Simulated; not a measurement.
# Sm2Se6Yb2, PBE: a self-consistent calculation at fixed positions

Program: an electronic-structure code (development build), plane waves with its own PAW datasets. The cell is strained, with displaced atoms. It was generated, and needn't be a real material.

## Input

Lengths are in Å, energies in eV and positions fractional. Keys for the starting density, mixing and convergence are left out.

```yaml
crystal:
  lattice:
    - [4.105767, 0.005919, -0.001282]
    - [2.043182, -6.640628, -0.022253]
    - [0.003178, -0.032683, -10.05462]
  atoms:
    - { symbol: Sm, position: [0.727912, 0.481177, 0.736469] }
    - { symbol: Sm, position: [0.233286, 0.483967, 0.288304] }
    - { symbol: Se, position: [0.318037, 0.267997, 0.942275] }
    - { symbol: Se, position: [0.62415, 0.695204, 0.443335] }
    - { symbol: Se, position: [0.586784, 0.711913, 0.04586] }
    - { symbol: Se, position: [0.309725, 0.291402, 0.561658] }
    - { symbol: Se, position: [0.056535, 0.847638, 0.747553] }
    - { symbol: Se, position: [0.902188, 0.199131, 0.258344] }
    - { symbol: Yb, position: [0.010113, 0.009715, 0.027102] }
    - { symbol: Yb, position: [0.015016, 0.000704, 0.505942] }
kpoints:
  mp_grid: { grid: [5, 3, 2], shift: [0.5, 0.5, 0.5] }
magnetization:
  spin_polarized: true
scf:
  occupations: { method: fermi_dirac }
hamiltonian:
  pseudopotentials: { kind: paw }
  xc: pbe
basis:
  ecutwfc: 420
```

## Result

- Free energy: -76908.7050 eV per cell, -7690.8705 eV per atom (its zero depends on the PAW datasets)
- Energy extrapolated to zero smearing: -76908.3157 eV per cell
- Valence electrons: 176
- k-points at the start of the run: 15
- Spin: collinear
- Total spin moment of the cell: about 9.5 μB

Electrons near each atom are the smooth valence density's integral over a sphere (radii in Å: Sm 1.40, Se 1.40, Yb 1.40). The spheres may overlap, only waves up to 11 Å⁻¹ are summed, and the values aren't ionic charges. The spin moments are the program's own, from other spheres that don't overlap.

| Atom | Electrons | Spin moment, μB |
|---|---|---|
| Sm 1 | 13.59 | 5.43 |
| Sm 2 | 13.68 | 5.32 |
| Se 3 | 15.00 | -0.10 |
| Se 4 | 15.06 | -0.12 |
| Se 5 | 14.95 | -0.10 |
| Se 6 | 15.12 | -0.09 |
| Se 7 | 15.00 | -0.13 |
| Se 8 | 15.22 | -0.09 |
| Yb 9 | 22.09 | -0.33 |
| Yb 10 | 22.05 | -0.35 |

Long-wave Fourier components of the smooth valence density, as its integral over the cell times exp(-iG·r), in electrons:

| h k l | d, Å | Re | Im |
|---|---|---|---|
| 0 0 1 | 10.055 | -5.67 | -1.09 |
| 0 1 0 | 6.644 | 15.5 | -7.01 |
| 0 1 1 | 5.559 | 0.29 | 1.41 |
| 0 1 -1 | 5.526 | 12.9 | -1.38 |
| 0 0 2 | 5.027 | 31.2 | -2.68 |
| 0 1 2 | 4.021 | 36.4 | -6.64 |
| 0 1 -2 | 3.996 | 35.9 | 14.4 |
| 1 0 0 | 3.926 | 29.3 | -7.99 |
| 1 1 0 | 3.920 | 28.0 | -14.0 |
| 1 0 -1 | 3.659 | -7.87 | 0.82 |
| 1 0 1 | 3.655 | 0.85 | -0.85 |
| 1 1 1 | 3.655 | -7.28 | -5.47 |
| 1 1 -1 | 3.649 | 7.13 | -1.22 |
| 0 0 3 | 3.352 | 11.9 | -6.77 |

This state isn't known to be the ground state. An open f shell has many self-consistent states, and a run often ends in a higher one.
